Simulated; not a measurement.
# Cr10Ge6, a composed functional: a self-consistent calculation at fixed positions

Program: an electronic-structure code (development build), plane waves with its own PAW datasets. The cell is a known structure type with other elements put in, at an estimated volume. It was generated, and needn't be a real material.

## Input

Lengths are in Å, energies in eV and positions fractional. Keys for the starting density, mixing and convergence are left out.

```yaml
crystal:
  lattice:
    - [7.073167, 0.0, 0.0]
    - [-3.536584, 6.125546, 0.0]
    - [0.0, 0.0, 4.823984]
  atoms:
    - { symbol: Cr, position: [0.3333, 0.6667, 0.0] }
    - { symbol: Cr, position: [0.6666, 0.3333, 0.5] }
    - { symbol: Cr, position: [0.6667, 0.3333, 0.0] }
    - { symbol: Cr, position: [0.3334, 0.6667, 0.5] }
    - { symbol: Ge, position: [0.61, 0.0, 0.25] }
    - { symbol: Ge, position: [0.61, 0.61, 0.75] }
    - { symbol: Ge, position: [0.0, 0.61, 0.25] }
    - { symbol: Ge, position: [0.39, 0.0, 0.75] }
    - { symbol: Ge, position: [0.39, 0.39, 0.25] }
    - { symbol: Ge, position: [0.0, 0.39, 0.75] }
    - { symbol: Cr, position: [0.25, 0.0, 0.25] }
    - { symbol: Cr, position: [0.25, 0.25, 0.75] }
    - { symbol: Cr, position: [0.0, 0.25, 0.25] }
    - { symbol: Cr, position: [0.75, 0.0, 0.75] }
    - { symbol: Cr, position: [0.75, 0.75, 0.25] }
    - { symbol: Cr, position: [0.0, 0.75, 0.75] }
kpoints:
  mp_grid: { grid: [3, 3, 4], shift: [0.0, 0.0, 0.0] }
magnetization:
  spin_polarized: false
scf:
  occupations: { method: fermi_dirac }
  lower_state_search: "off"
hamiltonian:
  pseudopotentials: { kind: paw }
  xc: { exchange: { slater: 0.53, pbe: 0.47 }, correlation: lyp }
basis:
  ecutwfc: 420
```

## Result

- Free energy: -58761.8326 eV per cell, -3672.6145 eV per atom (its zero depends on the PAW datasets)
- Energy extrapolated to zero smearing: -58761.4513 eV per cell
- Valence electrons: 224
- k-points at the start of the run: 14
- Spin: not polarised

Electrons near each atom are the smooth valence density's integral over a sphere (radii in Å: Cr 1.40, Ge 1.40). The spheres may overlap, only waves up to 11 Å⁻¹ are summed, and the values aren't ionic charges.

| Atom | Electrons |
|---|---|
| Cr 1 | 14.00 |
| Cr 2 | 14.00 |
| Cr 3 | 14.00 |
| Cr 4 | 14.00 |
| Ge 5 | 13.65 |
| Ge 6 | 13.64 |
| Ge 7 | 13.64 |
| Ge 8 | 13.65 |
| Ge 9 | 13.64 |
| Ge 10 | 13.64 |
| Cr 11 | 13.53 |
| Cr 12 | 13.53 |
| Cr 13 | 13.53 |
| Cr 14 | 13.53 |
| Cr 15 | 13.53 |
| Cr 16 | 13.53 |

Long-wave Fourier components of the smooth valence density, as its integral over the cell times exp(-iG·r), in electrons:

| h k l | d, Å | Re | Im |
|---|---|---|---|
| 0 1 0 | 6.125 | -13.6 | 0.00 |
| 1 -1 0 | 6.125 | -13.6 | 0.00 |
| 1 0 0 | 6.125 | -13.6 | 0.00 |
| 1 1 0 | 3.537 | -7.65 | 0.00 |
| 1 -2 0 | 3.537 | -7.65 | 0.00 |
| 2 -1 0 | 3.537 | -7.65 | 0.00 |
| 0 2 0 | 3.063 | -11.2 | 0.00 |
| 2 -2 0 | 3.063 | -11.2 | 0.00 |
| 2 0 0 | 3.063 | -11.2 | 0.00 |
| 1 1 1 | 2.852 | 6.24 | 0.00 |
| 1 1 -1 | 2.852 | -6.24 | 0.00 |
| 1 -2 1 | 2.852 | 6.24 | 0.00 |
| 1 -2 -1 | 2.852 | -6.24 | 0.00 |
| 2 -1 1 | 2.852 | -6.24 | 0.00 |

This state isn't known to be the ground state.
